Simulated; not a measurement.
# Cs3Se2O8H, PBE: a self-consistent calculation at fixed positions

Program: an electronic-structure code (development build), plane waves with its own PAW datasets. The cell is a slab in vacuum. It was generated, and needn't be a real material.

## Input

Lengths are in Å, energies in eV and positions fractional. Keys for the starting density, mixing and convergence are left out.

```yaml
crystal:
  lattice:
    - [8.739326, 0.0, 0.0]
    - [0.222268, -6.317526, 0.0]
    - [0.0, 0.0, 13.279195]
  atoms:
    - { symbol: Cs, position: [0.263669, 0.402433, 0.333191] }
    - { symbol: Cs, position: [0.737563, 0.391713, 0.186824] }
    - { symbol: Cs, position: [0.468902, 0.95155, 0.106868] }
    - { symbol: Se, position: [0.252037, 0.457188, 0.036535] }
    - { symbol: Se, position: [0.970365, 0.895731, 0.263498] }
    - { symbol: O, position: [0.832356, 0.938567, 0.185337] }
    - { symbol: O, position: [0.572603, 0.14716, 0.319451] }
    - { symbol: O, position: [0.3859, 0.457637, 0.111251] }
    - { symbol: O, position: [0.955131, 0.677936, 0.334521] }
    - { symbol: O, position: [0.07731, 0.493715, 0.10161] }
    - { symbol: O, position: [0.132777, 0.853061, 0.208486] }
    - { symbol: O, position: [0.517661, 0.722507, 0.340208] }
    - { symbol: O, position: [0.982676, 0.098389, 0.326428] }
    - { symbol: H, position: [0.103118, 0.691967, 0.156359] }
kpoints:
  mp_grid: { grid: [2, 3, 1], shift: [0.0, 0.0, 0.0] }
magnetization:
  spin_polarized: false
scf:
  occupations: { method: fermi_dirac }
  lower_state_search: "off"
hamiltonian:
  pseudopotentials: { kind: paw }
  xc: pbe
basis:
  ecutwfc: 420
```

## Result

- Free energy: -32492.8973 eV per cell, -2320.9212 eV per atom (its zero depends on the PAW datasets)
- Energy extrapolated to zero smearing: -32492.6219 eV per cell
- Valence electrons: 108
- k-points at the start of the run: 4
- Spin: not polarised

Electrons near each atom are the smooth valence density's integral over a sphere (radii in Å: Cs 1.40, Se 1.40, O 0.95, H 0.66). The spheres may overlap, only waves up to 11 Å⁻¹ are summed, and the values aren't ionic charges.

| Atom | Electrons |
|---|---|
| Cs 1 | 6.68 |
| Cs 2 | 6.69 |
| Cs 3 | 6.68 |
| Se 4 | 16.61 |
| Se 5 | 19.02 |
| O 6 | 5.82 |
| O 7 | 5.22 |
| O 8 | 5.90 |
| O 9 | 5.69 |
| O 10 | 5.63 |
| O 11 | 5.89 |
| O 12 | 5.18 |
| O 13 | 5.92 |
| H 14 | 0.62 |

Long-wave Fourier components of the smooth valence density, as its integral over the cell times exp(-iG·r), in electrons:

| h k l | d, Å | Re | Im |
|---|---|---|---|
| 0 0 1 | 13.279 | 21.3 | -79.6 |
| 1 0 0 | 8.734 | 14.6 | -14.3 |
| 1 0 1 | 7.297 | -3.73 | -32.6 |
| 1 0 -1 | 7.297 | -3.42 | -0.06 |
| 0 0 2 | 6.640 | -26.8 | -9.11 |
| 0 1 0 | 6.317 | -4.92 | 7.41 |
| 0 1 1 | 5.705 | -6.60 | -11.4 |
| 0 1 -1 | 5.705 | -26.0 | 4.12 |
| 1 0 2 | 5.286 | -26.0 | -16.6 |
| 1 0 -2 | 5.286 | -11.4 | -23.4 |
| 1 1 0 | 5.207 | 6.29 | 36.1 |
| 1 -1 0 | 5.035 | 13.0 | 11.0 |
| 1 1 1 | 4.847 | 18.3 | 2.00 |
| 1 1 -1 | 4.847 | -28.0 | 24.9 |

This state isn't known to be the ground state.
